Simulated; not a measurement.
# CaAl2Ge2, a composed functional: a self-consistent calculation at fixed positions

Program: an electronic-structure code (development build), plane waves with its own PAW datasets. The cell is strained, with displaced atoms. It was generated, and needn't be a real material.

## Input

Lengths are in Å, energies in eV and positions fractional. Keys for the starting density, mixing and convergence are left out.

```yaml
crystal:
  lattice:
    - [4.273065, 0.003339, 0.006487]
    - [-2.133641, 3.67866, -0.000726]
    - [0.011149, 0.004997, 7.287243]
  atoms:
    - { symbol: Ca, position: [0.986342, 0.961704, 0.024738] }
    - { symbol: Al, position: [0.302843, 0.674238, 0.610541] }
    - { symbol: Al, position: [0.648452, 0.382205, 0.384398] }
    - { symbol: Ge, position: [0.335636, 0.651077, 0.266051] }
    - { symbol: Ge, position: [0.733953, 0.334833, 0.725865] }
kpoints:
  mp_grid: { grid: [3, 3, 2], shift: [0, 0, 0] }
magnetization:
  spin_polarized: false
scf:
  occupations: { method: fermi_dirac }
hamiltonian:
  pseudopotentials: { kind: paw }
  xc: { preset: r2scan0, exx: 0.38 }
basis:
  ecutwfc: 500
```

## Result

The hybrid ran on the mesh above. Its free energy and density were then corrected to a 5×5×3 mesh, by adding the change that an r2SCAN run showed between the two meshes.

- Free energy: -11505.9036 eV per cell, -2301.1807 eV per atom (its zero depends on the PAW datasets)
- Valence electrons: 44
- k-points at the start of the run: 10
- Spin: not polarised

Electrons near each atom are the smooth valence density's integral over a sphere (radii in Å: Ca 1.40, Al 1.40, Ge 1.40). The spheres may overlap, only waves up to 11 Å⁻¹ are summed, and the values aren't ionic charges.

| Atom | Electrons |
|---|---|
| Ca 1 | 8.32 |
| Al 2 | 2.13 |
| Al 3 | 2.09 |
| Ge 4 | 13.28 |
| Ge 5 | 13.22 |

Long-wave Fourier components of the smooth valence density, as its integral over the cell times exp(-iG·r), in electrons:

| h k l | d, Å | Re | Im |
|---|---|---|---|
| 0 0 1 | 7.287 | 1.91 | -1.45 |
| 1 0 0 | 3.698 | -1.13 | 1.96 |
| 1 -1 0 | 3.693 | -7.51 | 2.34 |
| 0 1 0 | 3.680 | -6.75 | 1.20 |
| 0 0 2 | 3.644 | -14.6 | -3.08 |
| 1 0 1 | 3.302 | -11.1 | 3.37 |
| 1 -1 1 | 3.297 | 22.5 | -6.11 |
| 1 0 -1 | 3.293 | 25.1 | -3.54 |
| 1 -1 -1 | 3.292 | -6.64 | 4.38 |
| 0 1 1 | 3.287 | 24.3 | 1.81 |
| 0 1 -1 | 3.283 | -8.90 | 1.81 |
| 1 0 2 | 2.600 | 13.9 | -2.80 |
| 1 -1 2 | 2.596 | 11.7 | -3.57 |
| 1 -1 -2 | 2.591 | 18.0 | -3.80 |

This state isn't known to be the ground state.
